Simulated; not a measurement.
# HgAg2I4, r2SCAN +U: a self-consistent calculation at fixed positions

Program: an electronic-structure code (development build), plane waves with its own PAW datasets. The cell is strained, with displaced atoms. It was generated, and needn't be a real material.

## Input

Lengths are in Å, energies in eV and positions fractional. Keys for the starting density, mixing and convergence are left out.

```yaml
crystal:
  lattice:
    - [0.206227, 6.345044, -0.183884]
    - [6.282179, 0.206227, 0.080702]
    - [3.163507, 3.459505, -6.289757]
  atoms:
    - { symbol: Hg, position: [0.988306, 0.009188, 0.999153] }
    - { symbol: Ag, position: [0.505648, 0.50792, 0.00158] }
    - { symbol: I, position: [0.378999, 0.381103, 0.748882] }
    - { symbol: I, position: [0.591117, 0.104846, 0.280676] }
    - { symbol: I, position: [0.893913, 0.849433, 0.750228] }
    - { symbol: I, position: [0.107164, 0.63362, 0.276923] }
    - { symbol: Ag, position: [0.742057, 0.233002, 0.503771] }
kpoints:
  mp_grid: { grid: [3, 3, 3], shift: [0.0, 0.0, 0.0] }
magnetization:
  spin_polarized: false
scf:
  occupations: { method: fermi_dirac }
  lower_state_search: "off"
hamiltonian:
  pseudopotentials: { kind: paw }
  xc: r2scan
  hubbard:
    projectors: all-electron-ortho-atomic
    sites: [{ species: I, l: p, u_eff: 7.14 }]
basis:
  ecutwfc: 500
```

## Result

- Free energy: -59143.9585 eV per cell, -8449.1369 eV per atom (its zero depends on the PAW datasets)
- Energy extrapolated to zero smearing: -59143.9585 eV per cell
- Valence electrons: 126
- k-points at the start of the run: 14
- Spin: not polarised

Electrons near each atom are the smooth valence density's integral over a sphere (radii in Å: Hg 1.40, Ag 1.40, I 1.40). The spheres may overlap, only waves up to 11 Å⁻¹ are summed, and the values aren't ionic charges.

| Atom | Electrons |
|---|---|
| Hg 1 | 18.44 |
| Ag 2 | 17.97 |
| I 3 | 15.25 |
| I 4 | 15.25 |
| I 5 | 15.24 |
| I 6 | 15.23 |
| Ag 7 | 18.00 |

Eigenvalues of the Hubbard occupation matrices (for one spin):

- I 3 5p: 0.90 0.94 0.98
- I 4 5p: 0.89 0.94 0.97
- I 5 5p: 0.89 0.94 0.97
- I 6 5p: 0.91 0.95 0.97

Long-wave Fourier components of the smooth valence density, as the integral over the cell of the density times exp(-iG·r), in electrons:

| h k l | d, Å | Re | Im |
|---|---|---|---|
| 0 0 1 | 6.228 | 12.0 | 0.80 |
| 1 0 1 | 5.782 | 1.17 | -12.8 |
| 0 1 0 | 5.666 | 1.79 | -12.8 |
| 0 1 1 | 5.537 | -1.38 | 12.7 |
| 1 0 0 | 5.509 | -0.42 | 16.1 |
| 1 1 1 | 4.609 | 15.7 | -2.57 |
| 1 -1 0 | 4.312 | 15.0 | -3.55 |
| 1 1 2 | 3.745 | 39.1 | -47.0 |
| 1 1 0 | 3.666 | 38.2 | 47.8 |
| 1 -1 1 | 3.650 | 46.8 | 47.5 |
| 1 0 2 | 3.571 | -0.45 | 17.3 |
| 0 1 -1 | 3.509 | -2.29 | 16.5 |
| 1 -1 -1 | 3.449 | 45.1 | -42.2 |
| 0 1 2 | 3.417 | 0.92 | -15.4 |

This state isn't known to be the ground state.
